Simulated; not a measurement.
# CrF6Mg, PBE: a self-consistent calculation at fixed positions

Program: an electronic-structure code (development build), plane waves with its own PAW datasets. The cell is strained, with displaced atoms. It was generated, and needn't be a real material.

## Input

Lengths are in Å, energies in eV and positions fractional. Keys for the starting density, mixing and convergence are left out.

```yaml
crystal:
  lattice:
    - [5.362435, 0.327051, -0.07863]
    - [-2.397983, 4.102292, 0.010659]
    - [-0.256487, -2.872349, 4.437959]
  atoms:
    - { symbol: Cr, position: [0.965773, 0.918872, 0.982295] }
    - { symbol: F, position: [0.266322, 0.892235, 0.757732] }
    - { symbol: F, position: [0.881531, 0.136884, 0.778467] }
    - { symbol: F, position: [0.672146, 0.513566, 0.759474] }
    - { symbol: F, position: [0.822632, 0.155036, 0.318011] }
    - { symbol: F, position: [0.152886, 0.859679, 0.232273] }
    - { symbol: F, position: [0.343647, 0.500372, 0.26147] }
    - { symbol: Mg, position: [0.533378, 0.020769, 0.480801] }
kpoints:
  mp_grid: { grid: [4, 5, 4], shift: [0.5, 0.5, 0.0] }
magnetization:
  spin_polarized: false
scf:
  occupations: { method: fermi_dirac }
  lower_state_search: "off"
hamiltonian:
  pseudopotentials: { kind: paw }
  xc: pbe
basis:
  ecutwfc: 420
```

## Result

- Free energy: -10154.3449 eV per cell, -1269.2931 eV per atom (its zero depends on the PAW datasets)
- Energy extrapolated to zero smearing: -10154.1740 eV per cell
- Valence electrons: 66
- k-points at the start of the run: 40
- Spin: not polarised

Electrons near each atom are the smooth valence density's integral over a sphere (radii in Å: Cr 1.40, F 0.96, Mg 1.40). The spheres may overlap, only waves up to 11 Å⁻¹ are summed, and the values aren't ionic charges.

| Atom | Electrons |
|---|---|
| Cr 1 | 14.97 |
| F 2 | 6.62 |
| F 3 | 6.69 |
| F 4 | 6.90 |
| F 5 | 6.70 |
| F 6 | 6.74 |
| F 7 | 6.71 |
| Mg 8 | 10.42 |

Long-wave Fourier components of the smooth valence density, as its integral over the cell times exp(-iG·r), in electrons:

| h k l | d, Å | Re | Im |
|---|---|---|---|
| 1 0 0 | 4.462 | 6.81 | 2.70 |
| 0 0 1 | 4.417 | 2.32 | 0.62 |
| 1 -1 0 | 4.089 | -0.22 | -1.08 |
| 0 1 -1 | 4.051 | 1.92 | 6.14 |
| 1 0 -1 | 3.943 | 26.1 | -1.65 |
| 1 -1 1 | 3.563 | 25.4 | -4.36 |
| 0 1 0 | 3.555 | 19.9 | 3.30 |
| 1 0 1 | 2.686 | 7.78 | -0.57 |
| 2 -1 0 | 2.664 | 2.57 | 2.62 |
| 1 -1 -1 | 2.641 | 8.61 | -6.76 |
| 1 1 -1 | 2.639 | -1.64 | 3.40 |
| 0 1 -2 | 2.624 | 7.23 | -2.77 |
| 1 -2 1 | 2.376 | 1.29 | -3.23 |
| 2 0 -1 | 2.371 | 1.01 | 4.89 |

This state isn't known to be the ground state.
